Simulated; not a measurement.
# Ga2CaCl2, r2SCAN: a self-consistent calculation at fixed positions

Program: an electronic-structure code (development build), plane waves with its own PAW datasets. The cell is a known structure type with other elements put in, then strained and with its atoms displaced. It was generated, and needn't be a real material.

## Input

Lengths are in Å, energies in eV and positions fractional. Keys for the starting density, mixing and convergence are left out.

```yaml
crystal:
  lattice:
    - [0.026015, 4.608539, 0.005262]
    - [4.69239, 0.026015, 0.010539]
    - [2.345635, 2.310503, -5.968596]
  atoms:
    - { symbol: Ga, position: [0.409649, 0.390295, 0.204336] }
    - { symbol: Ga, position: [0.617141, 0.601964, 0.770501] }
    - { symbol: Ca, position: [0.993438, 0.015524, 0.003332] }
    - { symbol: Cl, position: [0.747179, 0.255792, 0.503175] }
    - { symbol: Cl, position: [0.235034, 0.757568, 0.499544] }
kpoints:
  mp_grid: { grid: [4, 4, 3], shift: [0.0, 0.5, 0.0] }
magnetization:
  spin_polarized: false
scf:
  occupations: { method: fermi_dirac, width: 0.0109 }
  lower_state_search: "off"
hamiltonian:
  pseudopotentials: { kind: paw }
  xc: r2scan
basis:
  ecutwfc: 500
```

## Result

- Free energy: -11571.9478 eV per cell, -2314.3896 eV per atom (its zero depends on the PAW datasets)
- Energy extrapolated to zero smearing: -11571.9471 eV per cell
- Valence electrons: 50
- k-points at the start of the run: 24
- Spin: not polarised

Electrons near each atom are the smooth valence density's integral over a sphere (radii in Å: Ga 1.40, Ca 1.40, Cl 1.28). The spheres may overlap, only waves up to 11 Å⁻¹ are summed, and the values aren't ionic charges.

| Atom | Electrons |
|---|---|
| Ga 1 | 11.71 |
| Ga 2 | 11.72 |
| Ca 3 | 8.20 |
| Cl 4 | 6.19 |
| Cl 5 | 6.19 |

Long-wave Fourier components of the smooth valence density, as its integral over the cell times exp(-iG·r), in electrons:

| h k l | d, Å | Re | Im |
|---|---|---|---|
| 0 0 1 | 5.976 | 1.08 | 0.30 |
| 0 1 0 | 4.374 | -9.82 | -1.12 |
| 0 1 1 | 4.361 | -9.31 | -2.51 |
| 1 0 0 | 4.303 | -9.51 | 1.71 |
| 1 0 1 | 4.297 | -9.65 | 0.21 |
| 1 1 1 | 3.306 | 16.8 | -0.13 |
| 1 -1 0 | 3.270 | 16.6 | -2.01 |
| 0 1 -1 | 3.044 | 13.4 | -0.86 |
| 0 1 2 | 3.030 | 13.7 | 0.72 |
| 1 0 -1 | 3.017 | 12.9 | -0.88 |
| 1 0 2 | 3.011 | 14.6 | 0.65 |
| 0 0 2 | 2.988 | -3.53 | -2.96 |
| 1 1 0 | 2.899 | 16.6 | -0.48 |
| 1 1 2 | 2.887 | 14.9 | -0.25 |

This state isn't known to be the ground state.
